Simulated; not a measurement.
# Cl4Se4Nb2, BLYP: a self-consistent calculation at fixed positions

Program: an electronic-structure code (development build), plane waves with its own PAW datasets. The cell is strained, with displaced atoms. It was generated, and needn't be a real material.

## Input

Lengths are in Å, energies in eV and positions fractional. Keys for the starting density, mixing and convergence are left out.

```yaml
crystal:
  lattice:
    - [6.343544, -0.019503, 0.004258]
    - [-3.185017, 5.748823, -0.022541]
    - [-2.641899, 1.779064, 6.558888]
  atoms:
    - { symbol: Cl, position: [0.576451, 0.366157, 0.195096] }
    - { symbol: Cl, position: [0.40456, 0.646526, 0.764393] }
    - { symbol: Se, position: [0.912479, 0.078786, 0.65635] }
    - { symbol: Se, position: [0.084099, 0.904134, 0.34966] }
    - { symbol: Cl, position: [0.167059, 0.524612, 0.204442] }
    - { symbol: Cl, position: [0.799029, 0.489235, 0.764174] }
    - { symbol: Se, position: [0.257119, 0.988348, 0.854903] }
    - { symbol: Se, position: [0.719043, 0.954902, 0.140315] }
    - { symbol: Nb, position: [0.155265, 0.262684, 0.991872] }
    - { symbol: Nb, position: [0.844547, 0.73773, 0.00948] }
kpoints:
  mp_grid: { grid: [4, 3, 3], shift: [0.0, 0.0, 0.0] }
magnetization:
  spin_polarized: false
scf:
  occupations: { method: fermi_dirac }
  lower_state_search: "off"
hamiltonian:
  pseudopotentials: { kind: paw }
  xc: blyp
basis:
  ecutwfc: 420
```

## Result

- Free energy: -35397.1413 eV per cell, -3539.7141 eV per atom (its zero depends on the PAW datasets)
- Energy extrapolated to zero smearing: -35397.1290 eV per cell
- Valence electrons: 118
- k-points at the start of the run: 19
- Spin: not polarised

Electrons near each atom are the smooth valence density's integral over a sphere (radii in Å: Cl 1.28, Se 1.40, Nb 1.40). The spheres may overlap, only waves up to 11 Å⁻¹ are summed, and the values aren't ionic charges.

| Atom | Electrons |
|---|---|
| Cl 1 | 6.35 |
| Cl 2 | 6.26 |
| Se 3 | 15.00 |
| Se 4 | 14.98 |
| Cl 5 | 6.23 |
| Cl 6 | 6.19 |
| Se 7 | 15.03 |
| Se 8 | 15.08 |
| Nb 9 | 11.16 |
| Nb 10 | 11.32 |

Long-wave Fourier components of the smooth valence density, as its integral over the cell times exp(-iG·r), in electrons:

| h k l | d, Å | Re | Im |
|---|---|---|---|
| 0 0 1 | 6.567 | 28.4 | 1.09 |
| 0 1 0 | 5.546 | 31.0 | 7.00 |
| 1 0 0 | 5.408 | 27.1 | -0.05 |
| 1 -1 -1 | 5.225 | 8.02 | 1.49 |
| 1 -1 0 | 5.015 | 24.1 | -1.17 |
| 0 1 1 | 4.904 | 6.48 | 2.68 |
| 1 0 -1 | 4.704 | -11.5 | -0.76 |
| 1 0 1 | 3.791 | 0.42 | 0.71 |
| 0 1 -1 | 3.784 | -8.46 | 0.01 |
| 1 -1 -2 | 3.538 | -29.5 | 2.90 |
| 1 -1 1 | 3.347 | 4.87 | -0.42 |
| 0 0 2 | 3.284 | -12.5 | -3.21 |
| 1 -2 -1 | 3.277 | -2.83 | 3.77 |
| 1 1 0 | 3.268 | 10.4 | 0.27 |

This state isn't known to be the ground state.
